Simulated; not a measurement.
# Ag2S4Cu2, a composed functional: a self-consistent calculation at fixed positions

Program: an electronic-structure code (development build), plane waves with its own PAW datasets. The cell is a known structure type with other elements put in, at an estimated volume. It was generated, and needn't be a real material.

## Input

Lengths are in Å, energies in eV and positions fractional. Keys for the starting density, mixing and convergence are left out.

```yaml
crystal:
  lattice:
    - [0.0, 5.680091, 0.0]
    - [5.680091, 0.0, 0.0]
    - [2.840046, 2.840046, -5.168281]
  atoms:
    - { symbol: Ag, position: [0.0, 0.0, 0.0] }
    - { symbol: Ag, position: [0.75, 0.25, 0.5] }
    - { symbol: S, position: [0.375, 0.415, 0.75] }
    - { symbol: S, position: [0.585, 0.125, 0.25] }
    - { symbol: S, position: [0.875, 0.835, 0.75] }
    - { symbol: S, position: [0.165, 0.625, 0.25] }
    - { symbol: Cu, position: [0.5, 0.5, 0.0] }
    - { symbol: Cu, position: [0.25, 0.75, 0.5] }
kpoints:
  mp_grid: { grid: [2, 2, 2], shift: [0, 0, 0] }
magnetization:
  spin_polarized: false
scf:
  occupations: { method: cold, width: 0.1654 }
hamiltonian:
  pseudopotentials: { kind: paw }
  xc:
    exchange: hjs_pbesol
    correlation: pbesol
    exx: { coeff: 0.329, omega: 0.237 }
basis:
  ecutwfc: 420
```

## Result

The hybrid ran on the mesh above. Its free energy and density were then corrected to a 4×4×4 mesh, by adding the change that a PBEsol run showed between the two meshes.

- Free energy: -31872.2568 eV per cell, -3984.0321 eV per atom (its zero depends on the PAW datasets)
- Valence electrons: 100
- k-points at the start of the run: 4
- Spin: not polarised

Electrons near each atom are the smooth valence density's integral over a sphere (radii in Å: Ag 1.40, S 1.32, Cu 1.40). The spheres may overlap, only waves up to 11 Å⁻¹ are summed, and the values aren't ionic charges.

| Atom | Electrons |
|---|---|
| Ag 1 | 18.02 |
| Ag 2 | 18.02 |
| S 3 | 5.27 |
| S 4 | 5.27 |
| S 5 | 5.27 |
| S 6 | 5.27 |
| Cu 7 | 18.83 |
| Cu 8 | 18.83 |

Long-wave Fourier components of the smooth valence density, as its integral over the cell times exp(-iG·r), in electrons:

| h k l | d, Å | Re | Im |
|---|---|---|---|
| 0 1 1 | 4.978 | -2.46 | -2.46 |
| 1 0 1 | 4.978 | -2.46 | 2.46 |
| 0 1 0 | 4.978 | -2.46 | 2.46 |
| 1 0 0 | 4.978 | -2.46 | -2.46 |
| 1 1 0 | 3.171 | 56.0 | 10.9 |
| 1 1 2 | 3.171 | 56.0 | -10.9 |
| 1 -1 1 | 3.171 | 56.0 | 10.9 |
| 1 -1 -1 | 3.171 | 56.0 | -10.9 |
| 0 1 2 | 2.946 | -1.09 | 1.09 |
| 0 1 -1 | 2.946 | -1.09 | -1.09 |
| 1 0 2 | 2.946 | -1.09 | -1.09 |
| 1 0 -1 | 2.946 | -1.09 | 1.09 |
| 0 2 1 | 2.840 | 44.0 | 0.00 |
| 2 0 1 | 2.840 | 44.0 | 0.00 |

This state isn't known to be the ground state.
